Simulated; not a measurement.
# Na2N4P2, PBE: a self-consistent calculation at fixed positions

Program: an electronic-structure code (development build), plane waves with its own PAW datasets. The cell is strained, with displaced atoms. It was generated, and needn't be a real material.

## Input

Lengths are in Å, energies in eV and positions fractional. Keys for the starting density, mixing and convergence are left out.

```yaml
crystal:
  lattice:
    - [-2.491909, 2.457046, 3.484607]
    - [2.418318, -2.465193, 3.437962]
    - [2.468495, 2.441779, -3.490413]
  atoms:
    - { symbol: Na, position: [0.497789, 0.496265, 0.003397] }
    - { symbol: Na, position: [0.24271, 0.744525, 0.492204] }
    - { symbol: "N", position: [0.37325, 0.248578, 0.36954] }
    - { symbol: "N", position: [0.748398, 0.120325, 0.119263] }
    - { symbol: "N", position: [0.876224, 0.997688, 0.620474] }
    - { symbol: "N", position: [0.000977, 0.62464, 0.873046] }
    - { symbol: P, position: [0.99868, 0.999385, 0.992648] }
    - { symbol: P, position: [0.746728, 0.252913, 0.498863] }
kpoints:
  mp_grid: { grid: [5, 5, 5], shift: [0.5, 0.0, 0.0] }
magnetization:
  spin_polarized: false
scf:
  occupations: { method: fermi_dirac }
  lower_state_search: "off"
hamiltonian:
  pseudopotentials: { kind: paw }
  xc: pbe
basis:
  ecutwfc: 420
```

## Result

- Free energy: -6024.8276 eV per cell, -753.1035 eV per atom (its zero depends on the PAW datasets)
- Energy extrapolated to zero smearing: -6024.8276 eV per cell
- Valence electrons: 48
- k-points at the start of the run: 63
- Spin: not polarised

Electrons near each atom are the smooth valence density's integral over a sphere (radii in Å: Na 1.40, N 1.02, P 1.39). The spheres may overlap, only waves up to 11 Å⁻¹ are summed, and the values aren't ionic charges.

| Atom | Electrons |
|---|---|
| Na 1 | 8.54 |
| Na 2 | 8.54 |
| N 3 | 5.43 |
| N 4 | 5.36 |
| N 5 | 5.41 |
| N 6 | 5.45 |
| P 7 | 8.04 |
| P 8 | 7.95 |

Long-wave Fourier components of the smooth valence density, as the integral over the cell of the density times exp(-iG·r), in electrons:

| h k l | d, Å | Re | Im |
|---|---|---|---|
| 1 0 -1 | 4.032 | -0.73 | 0.23 |
| 0 1 -1 | 4.003 | -0.63 | -1.18 |
| 1 0 0 | 3.994 | -0.39 | -0.84 |
| 0 1 0 | 3.952 | -0.90 | 0.70 |
| 1 -1 0 | 3.476 | 0.10 | -0.20 |
| 1 1 -1 | 3.461 | -0.10 | 0.14 |
| 0 0 1 | 3.443 | 0.09 | -0.44 |
| 2 0 -1 | 2.469 | 13.8 | -7.94 |
| 1 1 -2 | 2.462 | 14.3 | 8.69 |
| 1 -1 1 | 2.449 | 7.97 | 0.12 |
| 1 -1 -1 | 2.443 | 7.97 | 0.07 |
| 0 2 -1 | 2.436 | 13.8 | -7.80 |
| 1 1 0 | 2.420 | 13.6 | 8.98 |
| 2 1 -2 | 2.104 | -7.32 | -7.87 |

This state isn't known to be the ground state.
